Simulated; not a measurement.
# PtIn2, a composed functional: a self-consistent calculation at fixed positions

Program: an electronic-structure code (development build), plane waves with its own PAW datasets. The cell matches entry 9009034 of the Crystallography Open Database, at 1.018 times its volume per atom.

## Input

Lengths are in Å, energies in eV and positions fractional. Keys for the starting density, mixing and convergence are left out.

```yaml
crystal:
  lattice:
    - [0.0, 3.195882, 3.195882]
    - [3.195882, 0.0, 3.195882]
    - [3.195882, 3.195882, 0.0]
  atoms:
    - { symbol: Pt, position: [0.0, 0.0, 0.0] }
    - { symbol: In, position: [0.25, 0.25, 0.25] }
    - { symbol: In, position: [0.75, 0.75, 0.75] }
kpoints:
  mp_grid: { grid: [5, 5, 5], shift: [0.0, 0.0, 0.0] }
magnetization:
  spin_polarized: false
scf:
  occupations: { method: cold, width: 0.0945 }
  lower_state_search: "off"
hamiltonian:
  pseudopotentials: { kind: paw }
  xc: { exchange: rpbe, correlation: lda }
basis:
  ecutwfc: 420
```

## Result

- Free energy: -23953.2219 eV per cell, -7984.4073 eV per atom (its zero depends on the PAW datasets)
- Energy extrapolated to zero smearing: -23953.2197 eV per cell
- Valence electrons: 44
- k-points at the start of the run: 10
- Spin: not polarised

Electrons near each atom are the smooth valence density's integral over a sphere (radii in Å: Pt 1.40, In 1.40). The spheres may overlap, only waves up to 11 Å⁻¹ are summed, and the values aren't ionic charges.

| Atom | Electrons |
|---|---|
| Pt 1 | 17.17 |
| In 2 | 11.56 |
| In 3 | 11.56 |

Long-wave Fourier components of the smooth valence density, as its integral over the cell times exp(-iG·r), in electrons:

| h k l | d, Å | Re | Im |
|---|---|---|---|
| 0 0 1 | 3.690 | 12.9 | 0.00 |
| 0 1 0 | 3.690 | 12.9 | 0.00 |
| 1 0 0 | 3.690 | 12.9 | 0.00 |
| 1 1 1 | 3.690 | 12.9 | 0.00 |
| 0 1 1 | 3.196 | -4.40 | 0.00 |
| 1 0 1 | 3.196 | -4.40 | 0.00 |
| 1 1 0 | 3.196 | -4.40 | 0.00 |
| 0 1 -1 | 2.260 | 19.0 | 0.00 |
| 1 0 -1 | 2.260 | 19.0 | 0.00 |
| 1 2 1 | 2.260 | 19.0 | 0.00 |
| 1 -1 0 | 2.260 | 19.0 | 0.00 |
| 2 1 1 | 2.260 | 19.0 | 0.00 |
| 1 1 2 | 2.260 | 19.0 | 0.00 |
| 0 2 1 | 1.927 | 5.91 | 0.00 |

This state isn't known to be the ground state.
